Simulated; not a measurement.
# LaSb4, PBE: a self-consistent calculation at fixed positions

Program: an electronic-structure code (development build), plane waves with its own PAW datasets. The cell is a crystal's, with a point defect. It was generated, and needn't be a real material.

## Input

Lengths are in Å, energies in eV and positions fractional. Keys for the starting density, mixing and convergence are left out.

```yaml
crystal:
  lattice:
    - [-0.022116, 4.187602, 4.047158]
    - [4.085917, -0.030931, 4.055973]
    - [4.068085, 4.178585, -0.013099]
  atoms:
    - { symbol: La, position: [0.961333, 0.989098, 0.967382] }
    - { symbol: Sb, position: [0.635681, 0.599042, 0.5553] }
    - { symbol: Sb, position: [0.067439, 0.638589, 0.64357] }
    - { symbol: Sb, position: [0.597697, 0.660832, 0.152916] }
    - { symbol: Sb, position: [0.582283, 0.201948, 0.599224] }
kpoints:
  mp_grid: { grid: [4, 4, 4], shift: [0.5, 0.0, 0.5] }
magnetization:
  spin_polarized: false
scf:
  occupations: { method: fermi_dirac }
  lower_state_search: "off"
hamiltonian:
  pseudopotentials: { kind: paw }
  xc: pbe
basis:
  ecutwfc: 420
```

## Result

- Free energy: -32183.0594 eV per cell, -6436.6119 eV per atom (its zero depends on the PAW datasets)
- Energy extrapolated to zero smearing: -32183.0026 eV per cell
- Valence electrons: 71
- k-points at the start of the run: 32
- Spin: not polarised

Electrons near each atom are the smooth valence density's integral over a sphere (radii in Å: La 1.40, Sb 1.40). The spheres may overlap, only waves up to 11 Å⁻¹ are summed, and the values aren't ionic charges.

| Atom | Electrons |
|---|---|
| La 1 | 8.33 |
| Sb 2 | 13.78 |
| Sb 3 | 13.31 |
| Sb 4 | 13.63 |
| Sb 5 | 13.57 |

Long-wave Fourier components of the smooth valence density, as its integral over the cell times exp(-iG·r), in electrons:

| h k l | d, Å | Re | Im |
|---|---|---|---|
| 0 1 0 | 4.772 | -13.0 | 15.2 |
| 1 0 0 | 4.758 | -10.1 | 18.4 |
| 0 0 1 | 4.745 | -14.4 | 11.9 |
| 1 1 1 | 4.725 | -16.7 | -8.78 |
| 1 0 1 | 4.198 | 11.7 | 4.21 |
| 0 1 1 | 4.088 | 17.6 | 2.41 |
| 1 1 0 | 4.058 | 5.55 | 1.32 |
| 1 -1 0 | 2.943 | 6.12 | -7.67 |
| 0 1 -1 | 2.926 | 5.16 | 3.09 |
| 1 1 2 | 2.915 | 7.08 | 0.07 |
| 2 1 1 | 2.910 | 4.46 | -4.23 |
| 1 0 -1 | 2.882 | 4.04 | -9.99 |
| 1 2 1 | 2.878 | 5.16 | -2.19 |
| 1 -1 1 | 2.528 | 17.1 | -1.31 |

This state isn't known to be the ground state.
